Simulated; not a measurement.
# Th2TeN2, r2SCAN: a self-consistent calculation at fixed positions

Program: an electronic-structure code (development build), plane waves with its own PAW datasets. The cell is strained, with displaced atoms. It was generated, and needn't be a real material.

## Input

Lengths are in Å, energies in eV and positions fractional. Keys for the starting density, mixing and convergence are left out.

```yaml
crystal:
  lattice:
    - [0.001363, 4.094716, -0.015912]
    - [4.173848, 0.001363, -0.031867]
    - [2.138256, 2.073331, -6.610115]
  atoms:
    - { symbol: Th, position: [0.348663, 0.368849, 0.316647] }
    - { symbol: Th, position: [0.650079, 0.638702, 0.685744] }
    - { symbol: Te, position: [0.96582, 0.990452, 0.012088] }
    - { symbol: "N", position: [0.229633, 0.745075, 0.504191] }
    - { symbol: "N", position: [0.783209, 0.280067, 0.485276] }
kpoints:
  mp_grid: { grid: [5, 5, 3], shift: [0.0, 0.5, 0.0] }
magnetization:
  spin_polarized: false
scf:
  occupations: { method: gaussian, width: 0.0113 }
  lower_state_search: "off"
hamiltonian:
  pseudopotentials: { kind: paw }
  xc: r2scan
basis:
  ecutwfc: 500
```

## Result

- Free energy: -34263.4767 eV per cell, -6852.6953 eV per atom (its zero depends on the PAW datasets)
- Energy extrapolated to zero smearing: -34263.4767 eV per cell
- Valence electrons: 50
- k-points at the start of the run: 38
- Spin: not polarised

Electrons near each atom are the smooth valence density's integral over a sphere (radii in Å: Th 1.40, Te 1.40, N 1.02). The spheres may overlap, only waves up to 11 Å⁻¹ are summed, and the values aren't ionic charges.

| Atom | Electrons |
|---|---|
| Th 1 | 8.65 |
| Th 2 | 8.58 |
| Te 3 | 14.22 |
| N 4 | 4.97 |
| N 5 | 4.98 |

Long-wave Fourier components of the smooth valence density, as its integral over the cell times exp(-iG·r), in electrons:

| h k l | d, Å | Re | Im |
|---|---|---|---|
| 0 0 1 | 6.585 | -2.82 | -1.36 |
| 0 1 1 | 3.996 | 7.08 | -0.02 |
| 0 1 0 | 3.961 | 2.79 | 0.94 |
| 1 0 1 | 3.919 | 4.56 | 1.67 |
| 1 0 0 | 3.901 | 5.88 | 2.37 |
| 0 0 2 | 3.293 | 11.5 | -0.95 |
| 0 1 2 | 3.048 | 17.6 | -1.17 |
| 1 0 2 | 3.006 | 17.5 | 0.54 |
| 0 1 -1 | 3.002 | 18.0 | 1.01 |
| 1 0 -1 | 2.983 | 14.9 | 2.88 |
| 1 1 1 | 2.924 | 9.35 | 2.21 |
| 1 -1 0 | 2.922 | 9.33 | 1.35 |
| 1 1 2 | 2.688 | 11.3 | 0.80 |
| 1 -1 -1 | 2.676 | 11.6 | 1.86 |

This state isn't known to be the ground state.
